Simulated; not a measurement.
# Co2O2, PBE: a self-consistent calculation at fixed positions

Program: an electronic-structure code (development build), plane waves with its own PAW datasets. The cell is a known structure type with other elements put in, at an estimated volume. It was generated, and needn't be a real material.

## Input

Lengths are in Å, energies in eV and positions fractional. Keys for the starting density, mixing and convergence are left out.

```yaml
crystal:
  lattice:
    - [4.3343842, 2.1671921, 2.1671921]
    - [2.1671921, 4.3343842, 2.1671921]
    - [2.1671921, 2.1671921, 4.3343842]
  atoms:
    - { symbol: Co, position: [0.0, 0.0, 0.0], spin: 3.0 }
    - { symbol: Co, position: [0.5, 0.5, 0.5], spin: -3.0 }
    - { symbol: O, position: [0.25, 0.25, 0.25] }
    - { symbol: O, position: [0.75, 0.75, 0.75] }
kpoints:
  mp_grid: { grid: [7, 7, 7], shift: [0.0, 0.0, 0.0] }
magnetization:
  spin_polarized: true
scf:
  occupations: { method: fermi_dirac }
hamiltonian:
  pseudopotentials: { kind: paw }
  xc: pbe
basis:
  ecutwfc: 420
```

## Result

- Free energy: -11384.4867 eV per cell, -2846.1217 eV per atom (its zero depends on the PAW datasets)
- Energy extrapolated to zero smearing: -11384.3811 eV per cell
- Valence electrons: 46
- k-points at the start of the run: 44
- Spin: collinear
- Total spin moment of the cell: about 0.0 μB

Electrons near each atom are the smooth valence density's integral over a sphere (radii in Å: Co 1.39, O 0.95). The spheres may overlap, only waves up to 11 Å⁻¹ are summed, and the values aren't ionic charges. The spin moments are the program's own, from other spheres that don't overlap.

| Atom | Electrons | Spin moment, μB |
|---|---|---|
| Co 1 | 16.35 | 2.40 |
| Co 2 | 16.35 | -2.40 |
| O 3 | 5.69 | 0.00 |
| O 4 | 5.69 | 0.00 |

Long-wave Fourier components of the smooth valence density, as its integral over the cell times exp(-iG·r), in electrons:

| h k l | d, Å | Re | Im |
|---|---|---|---|
| 2 2 2 | 2.502 | 14.8 | 0.00 |
| 0 1 1 | 2.502 | 14.8 | 0.00 |
| 1 0 1 | 2.502 | 14.8 | 0.00 |
| 1 1 0 | 2.502 | 14.8 | 0.00 |
| 1 1 2 | 2.167 | 27.1 | 0.00 |
| 1 2 1 | 2.167 | 27.1 | 0.00 |
| 2 1 1 | 2.167 | 27.1 | 0.00 |
| 3 2 3 | 1.532 | 18.4 | 0.00 |
| 0 1 -1 | 1.532 | 18.4 | 0.00 |
| 1 0 -1 | 1.532 | 18.4 | 0.00 |
| 1 -1 0 | 1.532 | 18.4 | 0.00 |
| 2 3 3 | 1.532 | 18.4 | 0.00 |
| 3 3 2 | 1.532 | 18.4 | 0.00 |
| 0 0 2 | 1.307 | 9.25 | 0.00 |

This state isn't known to be the ground state.
